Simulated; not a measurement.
# Ge4Zr2, r2SCAN: a self-consistent calculation at fixed positions

Program: an electronic-structure code (development build), plane waves with its own PAW datasets. The cell is a slab in vacuum. It was generated, and needn't be a real material.

## Input

Lengths are in Å, energies in eV and positions fractional. Keys for the starting density, mixing and convergence are left out.

```yaml
crystal:
  lattice:
    - [7.663857, 0.0, 0.0]
    - [0.958903, -3.639508, 0.0]
    - [0.0, 0.0, 19.08776556]
  atoms:
    - { symbol: Ge, position: [0.488397, 0.730798, 0.44531142] }
    - { symbol: Ge, position: [0.505773, 0.266733, 0.54805822] }
    - { symbol: Zr, position: [0.807358, 0.15221, 0.45042678] }
    - { symbol: Zr, position: [0.160353, 0.944721, 0.55083133] }
    - { symbol: Ge, position: [0.138773, 0.424199, 0.46202129] }
    - { symbol: Ge, position: [0.850396, 0.597206, 0.55468858] }
kpoints:
  mp_grid: { grid: [3, 5, 1], shift: [0.5, 0.0, 0.0] }
magnetization:
  spin_polarized: false
scf:
  occupations: { method: fermi_dirac }
  lower_state_search: "off"
hamiltonian:
  pseudopotentials: { kind: paw }
  xc: r2scan
efield:
  axis: 3
  dipole_correction: true
basis:
  ecutwfc: 500
```

## Result

- Free energy: -25599.3441 eV per cell, -4266.5573 eV per atom (its zero depends on the PAW datasets)
- Energy extrapolated to zero smearing: -25599.2836 eV per cell
- Valence electrons: 80
- k-points at the start of the run: 8
- Spin: not polarised

Electrons near each atom are the smooth valence density's integral over a sphere (radii in Å: Ge 1.40, Zr 1.40). The spheres may overlap, only waves up to 11 Å⁻¹ are summed, and the values aren't ionic charges.

| Atom | Electrons |
|---|---|
| Ge 1 | 12.77 |
| Ge 2 | 12.77 |
| Zr 3 | 9.92 |
| Zr 4 | 10.05 |
| Ge 5 | 13.11 |
| Ge 6 | 12.93 |

Long-wave Fourier components of the smooth valence density, as its integral over the cell times exp(-iG·r), in electrons:

| h k l | d, Å | Re | Im |
|---|---|---|---|
| 0 0 1 | 19.088 | -75.1 | 0.94 |
| 0 0 2 | 9.544 | 61.5 | -1.60 |
| 1 0 0 | 7.411 | -0.70 | 1.01 |
| 1 0 1 | 6.909 | -0.33 | 1.04 |
| 1 0 -1 | 6.909 | 1.37 | -2.38 |
| 0 0 3 | 6.363 | -42.3 | 1.80 |
| 1 0 2 | 5.853 | 1.74 | -3.12 |
| 1 0 -2 | 5.853 | -1.75 | 2.64 |
| 1 0 3 | 4.827 | -3.46 | 4.65 |
| 1 0 -3 | 4.827 | 1.95 | -1.68 |
| 0 0 4 | 4.772 | 21.4 | -1.49 |
| 1 0 4 | 4.012 | 5.31 | -5.23 |
| 1 0 -4 | 4.012 | -2.00 | -0.27 |
| 0 0 5 | 3.818 | -1.85 | 0.76 |

This state isn't known to be the ground state.
